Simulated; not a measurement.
# Hg6SiO7, PBE: a self-consistent calculation at fixed positions

Program: an electronic-structure code (development build), plane waves with its own PAW datasets. The cell is a crystal's, with a point defect. It was generated, and needn't be a real material.

## Input

Lengths are in Å, energies in eV and positions fractional. Keys for the starting density, mixing and convergence are left out.

```yaml
crystal:
  lattice:
    - [5.81047, 3.987016, -0.001679]
    - [5.731132, -3.865549, -0.091481]
    - [2.221909, -0.042172, -5.527872]
  atoms:
    - { symbol: Hg, position: [0.119812, 0.109986, 0.959988] }
    - { symbol: Hg, position: [0.893336, 0.882209, 0.039161] }
    - { symbol: Hg, position: [0.360761, 0.867784, 0.426132] }
    - { symbol: Hg, position: [0.117065, 0.647101, 0.58003] }
    - { symbol: Hg, position: [0.65016, 0.126705, 0.579885] }
    - { symbol: Hg, position: [0.871876, 0.371975, 0.410755] }
    - { symbol: Si, position: [0.64911, 0.644048, 0.894754] }
    - { symbol: O, position: [0.292973, 0.306906, 0.892368] }
    - { symbol: O, position: [0.695594, 0.699763, 0.114505] }
    - { symbol: O, position: [0.478956, 0.132413, 0.279887] }
    - { symbol: O, position: [0.863022, 0.510857, 0.718202] }
    - { symbol: O, position: [0.520371, 0.849839, 0.724451] }
    - { symbol: O, position: [0.152831, 0.465533, 0.274235] }
    - { symbol: O, position: [0.485276, 0.509008, 0.00077] }
kpoints:
  mp_grid: { grid: [3, 3, 3], shift: [0.5, 0.0, 0.5] }
magnetization:
  spin_polarized: false
scf:
  occupations: { method: fermi_dirac }
  lower_state_search: "off"
hamiltonian:
  pseudopotentials: { kind: paw }
  xc: pbe
basis:
  ecutwfc: 420
```

## Result

- Free energy: -87474.6586 eV per cell, -6248.1899 eV per atom (its zero depends on the PAW datasets)
- Energy extrapolated to zero smearing: -87474.4316 eV per cell
- Valence electrons: 166
- k-points at the start of the run: 14
- Spin: not polarised

Electrons near each atom are the smooth valence density's integral over a sphere (radii in Å: Hg 1.40, Si 1.40, O 0.95). The spheres may overlap, only waves up to 11 Å⁻¹ are summed, and the values aren't ionic charges.

| Atom | Electrons |
|---|---|
| Hg 1 | 18.70 |
| Hg 2 | 18.66 |
| Hg 3 | 18.65 |
| Hg 4 | 18.60 |
| Hg 5 | 18.56 |
| Hg 6 | 18.64 |
| Si 7 | 7.28 |
| O 8 | 5.37 |
| O 9 | 5.79 |
| O 10 | 5.33 |
| O 11 | 5.73 |
| O 12 | 5.78 |
| O 13 | 5.31 |
| O 14 | 5.60 |

Long-wave Fourier components of the smooth valence density, as its integral over the cell times exp(-iG·r), in electrons:

| h k l | d, Å | Re | Im |
|---|---|---|---|
| 1 0 0 | 6.409 | 15.4 | 1.74 |
| 0 1 0 | 6.240 | 12.8 | 4.57 |
| 0 0 1 | 5.509 | -14.2 | 1.16 |
| 1 1 0 | 5.335 | -7.35 | -3.23 |
| 1 1 1 | 4.869 | -12.3 | -0.59 |
| 0 1 1 | 4.736 | 13.0 | 0.97 |
| 1 0 1 | 4.692 | 13.6 | -1.56 |
| 1 -1 0 | 3.925 | -22.9 | -1.03 |
| 1 0 -1 | 3.802 | 11.3 | -1.11 |
| 0 1 -1 | 3.709 | 12.4 | -0.60 |
| 2 1 1 | 3.362 | -7.34 | -2.21 |
| 1 2 1 | 3.328 | -7.56 | 0.12 |
| 2 1 0 | 3.275 | -4.94 | 2.70 |
| 1 1 -1 | 3.262 | 8.99 | -1.40 |

This state isn't known to be the ground state.
